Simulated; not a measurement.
# Pr4Au2P4O2, PBE: a self-consistent calculation at fixed positions

Program: an electronic-structure code (development build), plane waves with its own PAW datasets. The cell is disordered. It was generated, and needn't be a real material.

## Input

Lengths are in Å, energies in eV and positions fractional. Keys for the starting density, mixing and convergence are left out.

```yaml
crystal:
  lattice:
    - [5.599015, -0.137647, 0.738369]
    - [-0.364283, 5.976311, 0.940742]
    - [0.614279, -0.551509, 7.258099]
  atoms:
    - { symbol: Pr, position: [0.625351, 0.24998, 0.647768] }
    - { symbol: Pr, position: [0.819754, 0.764544, 0.548816] }
    - { symbol: Pr, position: [0.080755, 0.070844, 0.820264] }
    - { symbol: Pr, position: [0.424998, 0.491527, 0.284064] }
    - { symbol: Au, position: [0.868798, 0.780065, 0.144845] }
    - { symbol: Au, position: [0.824419, 0.463035, 0.942827] }
    - { symbol: P, position: [0.615391, 0.086501, 0.188992] }
    - { symbol: P, position: [0.973936, 0.268676, 0.312652] }
    - { symbol: P, position: [0.262512, 0.903836, 0.182019] }
    - { symbol: P, position: [0.378051, 0.895181, 0.460367] }
    - { symbol: O, position: [0.436248, 0.536713, 0.906102] }
    - { symbol: O, position: [0.137178, 0.495742, 0.60833] }
kpoints:
  mp_grid: { grid: [4, 3, 3], shift: [0.0, 0.0, 0.5] }
magnetization:
  spin_polarized: false
scf:
  occupations: { method: fermi_dirac }
  lower_state_search: "off"
hamiltonian:
  pseudopotentials: { kind: paw }
  xc: pbe
basis:
  ecutwfc: 420
```

## Result

- Free energy: -58193.2350 eV per cell, -4849.4363 eV per atom (its zero depends on the PAW datasets)
- Energy extrapolated to zero smearing: -58192.4911 eV per cell
- Valence electrons: 122
- k-points at the start of the run: 19
- Spin: not polarised

Electrons near each atom are the smooth valence density's integral over a sphere (radii in Å: Pr 1.40, Au 1.40, P 1.39, O 0.95). The spheres may overlap, only waves up to 11 Å⁻¹ are summed, and the values aren't ionic charges.

| Atom | Electrons |
|---|---|
| Pr 1 | 10.59 |
| Pr 2 | 10.51 |
| Pr 3 | 10.50 |
| Pr 4 | 10.53 |
| Au 5 | 18.19 |
| Au 6 | 17.93 |
| P 7 | 4.81 |
| P 8 | 4.35 |
| P 9 | 4.86 |
| P 10 | 4.74 |
| O 11 | 5.39 |
| O 12 | 5.44 |

Long-wave Fourier components of the smooth valence density, as its integral over the cell times exp(-iG·r), in electrons:

| h k l | d, Å | Re | Im |
|---|---|---|---|
| 0 0 1 | 7.105 | 10.1 | -2.09 |
| 0 1 0 | 6.024 | -15.3 | 7.42 |
| 1 0 0 | 5.499 | 11.9 | 23.4 |
| 1 0 1 | 4.904 | 10.7 | 15.0 |
| 0 1 1 | 4.815 | 9.45 | -1.06 |
| 0 1 -1 | 4.402 | -25.1 | 5.25 |
| 1 -1 0 | 4.237 | 12.7 | -16.6 |
| 1 0 -1 | 3.947 | 9.86 | 6.37 |
| 1 1 0 | 3.906 | 0.17 | 3.80 |
| 1 -1 1 | 3.822 | 7.00 | -20.7 |
| 1 1 1 | 3.784 | 14.1 | -8.93 |
| 0 0 2 | 3.552 | -0.02 | -7.41 |
| 1 -1 -1 | 3.480 | 1.65 | -2.31 |
| 1 0 2 | 3.339 | 15.5 | 6.89 |

This state isn't known to be the ground state.
